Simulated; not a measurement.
# Cl6Ga6, a composed functional: a self-consistent calculation at fixed positions

Program: an electronic-structure code (development build), plane waves with its own PAW datasets. The cell is a slab in vacuum. It was generated, and needn't be a real material.

## Input

Lengths are in Å, energies in eV and positions fractional. Keys for the starting density, mixing and convergence are left out.

```yaml
crystal:
  lattice:
    - [3.354803, 0.0, 0.0]
    - [0.010928, -3.349233, 0.0]
    - [0.0, 0.0, 28.332441]
  atoms:
    - { symbol: Cl, position: [0.514973, 0.524322, 0.089282] }
    - { symbol: Cl, position: [0.480251, 0.510751, 0.207164] }
    - { symbol: Cl, position: [0.479808, 0.49331, 0.322202] }
    - { symbol: Cl, position: [0.47694, 0.497056, 0.443159] }
    - { symbol: Cl, position: [0.475797, 0.468509, 0.559138] }
    - { symbol: Cl, position: [0.46331, 0.486679, 0.678461] }
    - { symbol: Ga, position: [0.009237, 0.998162, 0.029432] }
    - { symbol: Ga, position: [0.009211, 0.006292, 0.146888] }
    - { symbol: Ga, position: [0.993493, 0.003527, 0.269461] }
    - { symbol: Ga, position: [0.015071, 0.002756, 0.386739] }
    - { symbol: Ga, position: [0.988207, 0.971529, 0.501953] }
    - { symbol: Ga, position: [0.975835, 0.998685, 0.618727] }
kpoints:
  mp_grid: { grid: [5, 5, 1], shift: [0.0, 0.0, 0.0] }
magnetization:
  spin_polarized: false
scf:
  occupations: { method: fermi_dirac }
  lower_state_search: "off"
hamiltonian:
  pseudopotentials: { kind: paw }
  xc:
    exchange: { pbe: { weight: 1.0, kappa: 0.847, mu: 0.2506 } }
    correlation: { pbe: { weight: 1.0, beta: 0.0881 } }
basis:
  ecutwfc: 420
```

## Result

- Free energy: -29268.4249 eV per cell, -2439.0354 eV per atom (its zero depends on the PAW datasets)
- Energy extrapolated to zero smearing: -29268.3575 eV per cell
- Valence electrons: 120
- k-points at the start of the run: 13
- Spin: not polarised

Electrons near each atom are the smooth valence density's integral over a sphere (radii in Å: Cl 1.28, Ga 1.40). The spheres may overlap, only waves up to 11 Å⁻¹ are summed, and the values aren't ionic charges.

| Atom | Electrons |
|---|---|
| Cl 1 | 6.22 |
| Cl 2 | 6.23 |
| Cl 3 | 6.25 |
| Cl 4 | 6.25 |
| Cl 5 | 6.23 |
| Cl 6 | 6.12 |
| Ga 7 | 11.54 |
| Ga 8 | 11.64 |
| Ga 9 | 11.65 |
| Ga 10 | 11.62 |
| Ga 11 | 11.64 |
| Ga 12 | 11.55 |

Long-wave Fourier components of the smooth valence density, as the integral over the cell of the density times exp(-iG·r), in electrons:

| h k l | d, Å | Re | Im |
|---|---|---|---|
| 0 0 1 | 28.332 | -24.6 | -35.3 |
| 0 0 2 | 14.166 | 10.3 | -23.9 |
| 0 0 3 | 9.444 | 6.62 | -1.75 |
| 0 0 4 | 7.083 | -4.45 | -5.75 |
| 0 0 5 | 5.667 | 1.82 | -11.3 |
| 0 0 6 | 4.722 | 6.99 | 0.80 |
| 0 0 7 | 4.048 | 2.56 | -1.68 |
| 0 0 8 | 3.542 | 18.7 | -21.6 |
| 1 0 0 | 3.355 | 33.0 | -2.20 |
| 0 1 0 | 3.349 | 32.9 | 0.64 |
| 1 0 1 | 3.332 | -4.84 | -12.6 |
| 1 0 -1 | 3.332 | -1.64 | 12.4 |
| 0 1 1 | 3.326 | -2.82 | -12.6 |
| 0 1 -1 | 3.326 | -3.46 | 12.3 |

This state isn't known to be the ground state.
